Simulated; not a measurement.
# W2BiCuO8, PBE: a self-consistent calculation at fixed positions

Program: an electronic-structure code (development build), plane waves with its own PAW datasets. The cell is strained, with displaced atoms. It was generated, and needn't be a real material.

## Input

Lengths are in Å, energies in eV and positions fractional. Keys for the starting density, mixing and convergence are left out.

```yaml
crystal:
  lattice:
    - [6.190861, 0.174761, -0.020296]
    - [-1.984815, 5.731705, 0.036098]
    - [-0.241149, -2.111388, 4.322343]
  atoms:
    - { symbol: W, position: [0.043263, 0.609757, 0.387648] }
    - { symbol: W, position: [0.379093, 0.584004, 0.89739] }
    - { symbol: Bi, position: [0.710478, 0.095913, 0.644035] }
    - { symbol: Cu, position: [0.213584, 0.095415, 0.145717] }
    - { symbol: O, position: [0.170872, 0.790768, 0.179628] }
    - { symbol: O, position: [0.943277, 0.843544, 0.614652] }
    - { symbol: O, position: [0.80092, 0.368993, 0.109151] }
    - { symbol: O, position: [0.205288, 0.395056, 0.094474] }
    - { symbol: O, position: [0.494791, 0.372361, 0.646758] }
    - { symbol: O, position: [0.659256, 0.809373, 0.09436] }
    - { symbol: O, position: [0.057154, 0.406801, 0.617374] }
    - { symbol: O, position: [0.372304, 0.793414, 0.676192] }
kpoints:
  mp_grid: { grid: [3, 4, 4], shift: [0.0, 0.0, 0.5] }
magnetization:
  spin_polarized: true
scf:
  occupations: { method: fermi_dirac, width: 0.0602 }
hamiltonian:
  pseudopotentials: { kind: paw }
  xc: pbe
basis:
  ecutwfc: 420
```

## Result

- Free energy: -44330.4485 eV per cell, -3694.2040 eV per atom (its zero depends on the PAW datasets)
- Energy extrapolated to zero smearing: -44330.4485 eV per cell
- Valence electrons: 110
- k-points at the start of the run: 24
- Spin: collinear, with every site's spin moment under 0.01 μB

Electrons near each atom are the smooth valence density's integral over a sphere (radii in Å: W 1.40, Bi 1.40, Cu 1.40, O 0.95). The spheres may overlap, only waves up to 11 Å⁻¹ are summed, and the values aren't ionic charges.

| Atom | Electrons |
|---|---|
| W 1 | 14.17 |
| W 2 | 13.82 |
| Bi 3 | 12.60 |
| Cu 4 | 18.69 |
| O 5 | 5.87 |
| O 6 | 5.82 |
| O 7 | 5.87 |
| O 8 | 5.84 |
| O 9 | 5.78 |
| O 10 | 5.76 |
| O 11 | 5.78 |
| O 12 | 5.77 |

Long-wave Fourier components of the smooth valence density, as the integral over the cell of the density times exp(-iG·r), in electrons:

| h k l | d, Å | Re | Im |
|---|---|---|---|
| 1 0 0 | 5.777 | 7.65 | -20.6 |
| 0 1 0 | 5.215 | -2.48 | 1.98 |
| 1 -1 0 | 4.814 | -5.71 | 5.06 |
| 0 1 -1 | 4.397 | 1.52 | 1.26 |
| 0 0 1 | 4.332 | 5.63 | -3.40 |
| 1 0 -1 | 3.876 | 6.04 | 2.29 |
| 1 -1 1 | 3.657 | -3.05 | -1.74 |
| 1 1 -1 | 3.360 | 17.2 | -37.2 |
| 1 1 0 | 3.327 | 1.02 | 3.97 |
| 1 0 1 | 3.163 | -21.7 | -28.8 |
| 2 -1 0 | 3.023 | -14.3 | -22.9 |
| 1 -1 -1 | 2.910 | 31.5 | 7.08 |
| 2 0 0 | 2.888 | -13.8 | -9.36 |
| 1 -2 1 | 2.849 | 17.0 | -29.3 |

This state isn't known to be the ground state.
